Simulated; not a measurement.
# ZrRb2Cl6, a composed functional: a self-consistent calculation at fixed positions

Program: an electronic-structure code (development build), plane waves with its own PAW datasets. The cell is strained, with displaced atoms. It was generated, and needn't be a real material.

## Input

Lengths are in Å, energies in eV and positions fractional. Keys for the starting density, mixing and convergence are left out.

```yaml
crystal:
  lattice:
    - [-0.003278, 5.159277, 5.143083]
    - [5.121023, 0.009394, 5.130411]
    - [5.121519, 5.1471, 0.008899]
  atoms:
    - { symbol: Zr, position: [0.011358, 0.013339, 0.998336] }
    - { symbol: Rb, position: [0.270421, 0.244524, 0.243503] }
    - { symbol: Rb, position: [0.746991, 0.752325, 0.775696] }
    - { symbol: Cl, position: [0.746045, 0.242942, 0.248847] }
    - { symbol: Cl, position: [0.249066, 0.766102, 0.255618] }
    - { symbol: Cl, position: [0.268532, 0.720459, 0.813] }
    - { symbol: Cl, position: [0.781841, 0.216407, 0.758271] }
    - { symbol: Cl, position: [0.251712, 0.254137, 0.750717] }
    - { symbol: Cl, position: [0.770737, 0.762466, 0.224971] }
kpoints:
  mp_grid: { grid: [3, 3, 3], shift: [0.5, 0.5, 0.0] }
magnetization:
  spin_polarized: false
scf:
  occupations: { method: fermi_dirac, width: 0.0385 }
  lower_state_search: "off"
hamiltonian:
  pseudopotentials: { kind: paw }
  xc: { exchange: slater, correlation: lda }
basis:
  ecutwfc: 420
```

## Result

- Free energy: -16700.7736 eV per cell, -1855.6415 eV per atom (its zero depends on the PAW datasets)
- Energy extrapolated to zero smearing: -16700.7736 eV per cell
- Valence electrons: 72
- k-points at the start of the run: 14
- Spin: not polarised

Electrons near each atom are the smooth valence density's integral over a sphere (radii in Å: Zr 1.40, Rb 1.40, Cl 1.28). The spheres may overlap, only waves up to 11 Å⁻¹ are summed, and the values aren't ionic charges.

| Atom | Electrons |
|---|---|
| Zr 1 | 9.98 |
| Rb 2 | 7.42 |
| Rb 3 | 7.42 |
| Cl 4 | 6.19 |
| Cl 5 | 6.18 |
| Cl 6 | 6.20 |
| Cl 7 | 6.21 |
| Cl 8 | 6.19 |
| Cl 9 | 6.19 |

Long-wave Fourier components of the smooth valence density, as the integral over the cell of the density times exp(-iG·r), in electrons:

| h k l | d, Å | Re | Im |
|---|---|---|---|
| 1 0 0 | 5.940 | 9.51 | -0.76 |
| 1 1 1 | 5.935 | 10.5 | -1.51 |
| 0 0 1 | 5.921 | 14.3 | -0.44 |
| 0 1 0 | 5.920 | 11.1 | -0.69 |
| 1 0 1 | 5.149 | 6.50 | 0.03 |
| 1 1 0 | 5.132 | 6.95 | 0.88 |
| 0 1 1 | 5.123 | 7.05 | 1.27 |
| 2 1 1 | 3.642 | 7.91 | -1.95 |
| 1 -1 0 | 3.632 | 8.92 | 1.97 |
| 1 1 2 | 3.631 | 9.30 | 1.34 |
| 0 1 -1 | 3.627 | 7.91 | 2.89 |
| 1 0 -1 | 3.627 | 8.54 | -1.00 |
| 1 2 1 | 3.624 | 8.07 | -1.89 |
| 2 0 1 | 3.107 | 2.69 | 0.23 |

This state isn't known to be the ground state.
